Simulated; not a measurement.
# EuGe3, PBE: a self-consistent calculation at fixed positions

Program: an electronic-structure code (development build), plane waves with its own PAW datasets. The cell is a known structure type with other elements put in, at an estimated volume. It was generated, and needn't be a real material.

## Input

Lengths are in Å, energies in eV and positions fractional. Keys for the starting density, mixing and convergence are left out.

```yaml
crystal:
  lattice:
    - [4.389858, 0.0, 0.0]
    - [0.0, 4.389858, 0.0]
    - [0.0, 0.0, 4.389858]
  atoms:
    - { symbol: Eu, position: [0.0, 0.0, 0.0] }
    - { symbol: Ge, position: [0.0, 0.5, 0.5] }
    - { symbol: Ge, position: [0.5, 0.0, 0.5] }
    - { symbol: Ge, position: [0.5, 0.5, 0.0] }
kpoints:
  mp_grid: { grid: [4, 4, 4], shift: [0.5, 0.5, 0.5] }
magnetization:
  spin_polarized: false
scf:
  occupations: { method: fermi_dirac }
  lower_state_search: "off"
hamiltonian:
  pseudopotentials: { kind: paw }
  xc: pbe
basis:
  ecutwfc: 420
```

## Result

- Free energy: -21646.8938 eV per cell, -5411.7235 eV per atom (its zero depends on the PAW datasets)
- Energy extrapolated to zero smearing: -21646.5298 eV per cell
- Valence electrons: 59
- k-points at the start of the run: 4
- Spin: not polarised

Electrons near each atom are the smooth valence density's integral over a sphere (radii in Å: Eu 1.40, Ge 1.40). The spheres may overlap, only waves up to 11 Å⁻¹ are summed, and the values aren't ionic charges.

| Atom | Electrons |
|---|---|
| Eu 1 | 15.03 |
| Ge 2 | 12.90 |
| Ge 3 | 12.90 |
| Ge 4 | 12.90 |

Long-wave Fourier components of the smooth valence density, as the integral over the cell of the density times exp(-iG·r), in electrons:

| h k l | d, Å | Re | Im |
|---|---|---|---|
| 0 0 1 | 4.390 | 1.13 | 0.00 |
| 0 1 0 | 4.390 | 1.13 | 0.00 |
| 1 0 0 | 4.390 | 1.13 | 0.00 |
| 1 1 1 | 2.534 | 34.1 | 0.00 |
| 1 1 -1 | 2.534 | 34.1 | 0.00 |
| 1 -1 1 | 2.534 | 34.1 | 0.00 |
| 1 -1 -1 | 2.534 | 34.1 | 0.00 |
| 0 0 2 | 2.195 | 30.2 | 0.00 |
| 0 2 0 | 2.195 | 30.2 | 0.00 |
| 2 0 0 | 2.195 | 30.2 | 0.00 |
| 0 1 2 | 1.963 | -1.45 | 0.00 |
| 0 1 -2 | 1.963 | -1.45 | 0.00 |
| 0 2 1 | 1.963 | -1.45 | 0.00 |
| 0 2 -1 | 1.963 | -1.45 | 0.00 |

This state isn't known to be the ground state. Spin polarisation was switched off, and a magnetic state may lie much lower.
